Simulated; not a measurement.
# MgLa, PBE: a self-consistent calculation at fixed positions

Program: an electronic-structure code (development build), plane waves with its own PAW datasets. The cell matches entry 1539018 of the Crystallography Open Database, at 1.037 times its volume per atom.

## Input

Lengths are in Å, energies in eV and positions fractional. Keys for the starting density, mixing and convergence are left out.

```yaml
crystal:
  lattice:
    - [4.007848, 0.0, 0.0]
    - [0.0, 4.007848, 0.0]
    - [0.0, 0.0, 4.007848]
  atoms:
    - { symbol: Mg, position: [0.5, 0.5, 0.5] }
    - { symbol: La, position: [0.0, 0.0, 0.0] }
kpoints:
  mp_grid: { grid: [5, 5, 5], shift: [0.0, 0.0, 0.0] }
magnetization:
  spin_polarized: false
scf:
  occupations: { method: fermi_dirac }
  lower_state_search: "off"
hamiltonian:
  pseudopotentials: { kind: paw }
  xc: pbe
basis:
  ecutwfc: 420
```

## Result

- Free energy: -8174.1668 eV per cell, -4087.0834 eV per atom (its zero depends on the PAW datasets)
- Energy extrapolated to zero smearing: -8174.1300 eV per cell
- Valence electrons: 21
- k-points at the start of the run: 10
- Spin: not polarised

Electrons near each atom are the smooth valence density's integral over a sphere (radii in Å: Mg 1.40, La 1.40). The spheres may overlap, only waves up to 11 Å⁻¹ are summed, and the values aren't ionic charges.

| Atom | Electrons |
|---|---|
| Mg 1 | 8.88 |
| La 2 | 8.17 |

Long-wave Fourier components of the smooth valence density, as its integral over the cell times exp(-iG·r), in electrons:

| h k l | d, Å | Re | Im |
|---|---|---|---|
| 0 0 1 | 4.008 | -2.09 | 0.00 |
| 0 1 0 | 4.008 | -2.09 | 0.00 |
| 1 0 0 | 4.008 | -2.09 | 0.00 |
| 0 1 1 | 2.834 | 10.4 | 0.00 |
| 0 1 -1 | 2.834 | 10.4 | 0.00 |
| 1 0 1 | 2.834 | 10.4 | 0.00 |
| 1 0 -1 | 2.834 | 10.4 | 0.00 |
| 1 1 0 | 2.834 | 10.4 | 0.00 |
| 1 -1 0 | 2.834 | 10.4 | 0.00 |
| 1 1 1 | 2.314 | -3.85 | 0.00 |
| 1 1 -1 | 2.314 | -3.85 | 0.00 |
| 1 -1 1 | 2.314 | -3.85 | 0.00 |
| 1 -1 -1 | 2.314 | -3.85 | 0.00 |
| 0 0 2 | 2.004 | 7.25 | 0.00 |

This state isn't known to be the ground state.
